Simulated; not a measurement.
# CoAuF3, r2SCAN: a self-consistent calculation at fixed positions

Program: an electronic-structure code (development build), plane waves with its own PAW datasets. The cell is a known structure type with other elements put in, at an estimated volume. It was generated, and needn't be a real material.

## Input

Lengths are in Å, energies in eV and positions fractional. Keys for the starting density, mixing and convergence are left out.

```yaml
crystal:
  lattice:
    - [3.74549611, 0.0, 0.0]
    - [0.0, 3.74549611, 0.0]
    - [0.0, 0.0, 3.74549611]
  atoms:
    - { symbol: Co, position: [0.5, 0.5, 0.5] }
    - { symbol: Au, position: [0.0, 0.0, 0.0] }
    - { symbol: F, position: [0.5, 0.5, 0.0] }
    - { symbol: F, position: [0.0, 0.5, 0.5] }
    - { symbol: F, position: [0.5, 0.0, 0.5] }
kpoints:
  mp_grid: { grid: [5, 5, 5], shift: [0.0, 0.0, 0.0] }
magnetization:
  spin_polarized: false
scf:
  occupations: { method: fermi_dirac, width: 0.0128 }
  lower_state_search: "off"
hamiltonian:
  pseudopotentials: { kind: paw }
  xc: r2scan
basis:
  ecutwfc: 500
```

## Result

- Free energy: -20720.9333 eV per cell, -4144.1867 eV per atom (its zero depends on the PAW datasets)
- Energy extrapolated to zero smearing: -20720.9320 eV per cell
- Valence electrons: 57
- k-points at the start of the run: 10
- Spin: not polarised

Electrons near each atom are the smooth valence density's integral over a sphere (radii in Å: Co 1.39, Au 1.40, F 0.96). The spheres may overlap, only waves up to 11 Å⁻¹ are summed, and the values aren't ionic charges.

| Atom | Electrons |
|---|---|
| Co 1 | 17.89 |
| Au 2 | 17.65 |
| F 3 | 6.79 |
| F 4 | 6.79 |
| F 5 | 6.79 |

Long-wave Fourier components of the smooth valence density, as its integral over the cell times exp(-iG·r), in electrons:

| h k l | d, Å | Re | Im |
|---|---|---|---|
| 0 0 1 | 3.745 | -5.80 | 0.00 |
| 0 1 0 | 3.745 | -5.80 | 0.00 |
| 1 0 0 | 3.745 | -5.80 | 0.00 |
| 0 1 1 | 2.648 | 17.1 | 0.00 |
| 0 1 -1 | 2.648 | 17.1 | 0.00 |
| 1 0 1 | 2.648 | 17.1 | 0.00 |
| 1 0 -1 | 2.648 | 17.1 | 0.00 |
| 1 1 0 | 2.648 | 17.1 | 0.00 |
| 1 -1 0 | 2.648 | 17.1 | 0.00 |
| 1 1 1 | 2.163 | 10.9 | 0.00 |
| 1 1 -1 | 2.163 | 10.9 | 0.00 |
| 1 -1 1 | 2.163 | 10.9 | 0.00 |
| 1 -1 -1 | 2.163 | 10.9 | 0.00 |
| 0 0 2 | 1.873 | 26.6 | 0.00 |

This state isn't known to be the ground state.
